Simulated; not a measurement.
# Al6Pr3C3, a composed functional: a self-consistent calculation at fixed positions

Program: an electronic-structure code (development build), plane waves with its own PAW datasets. The cell is a known structure type with other elements put in, at an estimated volume. It was generated, and needn't be a real material.

## Input

Lengths are in Å, energies in eV and positions fractional. Keys for the starting density, mixing and convergence are left out.

```yaml
crystal:
  lattice:
    - [3.581243, 2.067632, 4.064492]
    - [-3.581243, 2.067632, 4.064492]
    - [0.0, -4.135264, 4.064492]
  atoms:
    - { symbol: Al, position: [0.7762, 0.2238, 0.5] }
    - { symbol: Al, position: [0.5, 0.7762, 0.2238] }
    - { symbol: Al, position: [0.2238, 0.5, 0.7762] }
    - { symbol: Al, position: [0.2238, 0.7762, 0.5] }
    - { symbol: Al, position: [0.5, 0.2238, 0.7762] }
    - { symbol: Al, position: [0.7762, 0.5, 0.2238] }
    - { symbol: Pr, position: [0.0, 0.0, 0.0] }
    - { symbol: C, position: [0.0, 0.0, 0.5] }
    - { symbol: C, position: [0.5, 0.0, 0.0] }
    - { symbol: C, position: [0.0, 0.5, 0.0] }
    - { symbol: Pr, position: [0.3156, 0.3156, 0.3156] }
    - { symbol: Pr, position: [0.6844, 0.6844, 0.6844] }
kpoints:
  mp_grid: { grid: [3, 3, 3], shift: [0.5, 0.5, 0.5] }
magnetization:
  spin_polarized: false
scf:
  occupations: { method: fermi_dirac, width: 0.0126 }
  lower_state_search: "off"
hamiltonian:
  pseudopotentials: { kind: paw }
  xc: { exchange: { rpw86: 0.67, pbe: 0.33 }, correlation: pbe }
total_charge: -1
basis:
  ecutwfc: 420
```

## Result

- Free energy: -24916.0686 eV per cell, -2076.3390 eV per atom (its zero depends on the PAW datasets)
- Energy extrapolated to zero smearing: -24916.0605 eV per cell
- Valence electrons: 70
- k-points at the start of the run: 6
- Spin: not polarised

Electrons near each atom are the smooth valence density's integral over a sphere (radii in Å: Al 1.40, Pr 1.40, C 1.06). The spheres may overlap, only waves up to 11 Å⁻¹ are summed, and the values aren't ionic charges.

| Atom | Electrons |
|---|---|
| Al 1 | 3.91 |
| Al 2 | 3.91 |
| Al 3 | 3.91 |
| Al 4 | 3.91 |
| Al 5 | 3.91 |
| Al 6 | 3.91 |
| Pr 7 | 10.43 |
| C 8 | 4.23 |
| C 9 | 4.23 |
| C 10 | 4.23 |
| Pr 11 | 10.62 |
| Pr 12 | 10.62 |

Long-wave Fourier components of the smooth valence density, as its integral over the cell times exp(-iG·r), in electrons:

| h k l | d, Å | Re | Im |
|---|---|---|---|
| 0 1 0 | 5.529 | 2.73 | 0.00 |
| 1 0 0 | 5.529 | 2.73 | 0.00 |
| 0 0 1 | 5.529 | 2.73 | 0.00 |
| 1 1 0 | 4.348 | -4.27 | 0.00 |
| 0 1 1 | 4.348 | -4.27 | 0.00 |
| 1 0 1 | 4.348 | -4.27 | 0.00 |
| 1 1 1 | 4.064 | 5.52 | 0.00 |
| 0 1 -1 | 3.581 | 15.4 | 0.00 |
| 1 0 -1 | 3.581 | 15.4 | 0.00 |
| 1 -1 0 | 3.581 | 15.4 | 0.00 |
| 1 1 -1 | 3.006 | -5.45 | 0.00 |
| 1 -1 1 | 3.006 | -5.45 | 0.00 |
| 1 -1 -1 | 3.006 | -5.45 | 0.00 |
| 0 2 0 | 2.764 | 4.57 | 0.00 |

This state isn't known to be the ground state.
